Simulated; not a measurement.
# Pb2W2O8, r2SCAN: a self-consistent calculation at fixed positions

Program: an electronic-structure code (development build), plane waves with its own PAW datasets. The cell is a slab in vacuum. It was generated, and needn't be a real material.

## Input

Lengths are in Å, energies in eV and positions fractional. Keys for the starting density, mixing and convergence are left out.

```yaml
crystal:
  lattice:
    - [5.470897, 0.0, 0.0]
    - [2.934354, 6.619596, 0.0]
    - [0.0, 0.0, 17.788618]
  atoms:
    - { symbol: Pb, position: [0.473449, 0.064411, 0.254177] }
    - { symbol: Pb, position: [0.356086, 0.290737, 0.037782] }
    - { symbol: W, position: [0.065434, 0.880628, 0.110502] }
    - { symbol: W, position: [0.7659, 0.474649, 0.183489] }
    - { symbol: O, position: [0.244976, 0.970476, 0.043042] }
    - { symbol: O, position: [0.799439, 0.687874, 0.22704] }
    - { symbol: O, position: [0.727835, 0.075606, 0.125682] }
    - { symbol: O, position: [0.597018, 0.53213, 0.091712] }
    - { symbol: O, position: [0.577497, 0.394548, 0.246165] }
    - { symbol: O, position: [0.035041, 0.668647, 0.068599] }
    - { symbol: O, position: [0.087046, 0.292186, 0.168469] }
    - { symbol: O, position: [0.225873, 0.826576, 0.201088] }
kpoints:
  mp_grid: { grid: [4, 3, 1], shift: [0.0, 0.0, 0.0] }
magnetization:
  spin_polarized: false
scf:
  occupations: { method: fermi_dirac, width: 0.1313 }
  lower_state_search: "off"
hamiltonian:
  pseudopotentials: { kind: paw }
  xc: r2scan
basis:
  ecutwfc: 500
```

## Result

- Free energy: -49186.0014 eV per cell, -4098.8334 eV per atom (its zero depends on the PAW datasets)
- Energy extrapolated to zero smearing: -49186.0014 eV per cell
- Valence electrons: 104
- k-points at the start of the run: 7
- Spin: not polarised

Electrons near each atom are the smooth valence density's integral over a sphere (radii in Å: Pb 1.40, W 1.40, O 0.95). The spheres may overlap, only waves up to 11 Å⁻¹ are summed, and the values aren't ionic charges.

| Atom | Electrons |
|---|---|
| Pb 1 | 11.63 |
| Pb 2 | 11.63 |
| W 3 | 13.72 |
| W 4 | 13.99 |
| O 5 | 5.69 |
| O 6 | 5.73 |
| O 7 | 5.73 |
| O 8 | 5.68 |
| O 9 | 5.75 |
| O 10 | 5.75 |
| O 11 | 5.83 |
| O 12 | 5.71 |

Long-wave Fourier components of the smooth valence density, as the integral over the cell of the density times exp(-iG·r), in electrons:

| h k l | d, Å | Re | Im |
|---|---|---|---|
| 0 0 1 | 17.789 | 55.1 | -72.5 |
| 0 0 2 | 8.894 | -15.8 | -56.2 |
| 0 1 0 | 6.620 | 1.39 | -3.58 |
| 0 1 1 | 6.204 | -0.61 | -1.26 |
| 0 1 -1 | 6.204 | 1.07 | -0.93 |
| 0 0 3 | 5.929 | -19.1 | -7.08 |
| 0 1 2 | 5.310 | 5.55 | 0.94 |
| 0 1 -2 | 5.310 | -1.55 | -2.49 |
| 1 1 0 | 5.109 | 0.33 | -0.11 |
| 1 0 0 | 5.002 | -3.75 | -2.40 |
| 1 1 1 | 4.910 | 0.03 | 4.08 |
| 1 1 -1 | 4.910 | 9.93 | 3.55 |
| 1 0 1 | 4.815 | 11.8 | -5.17 |
| 1 0 -1 | 4.815 | -1.74 | -12.9 |

This state isn't known to be the ground state.
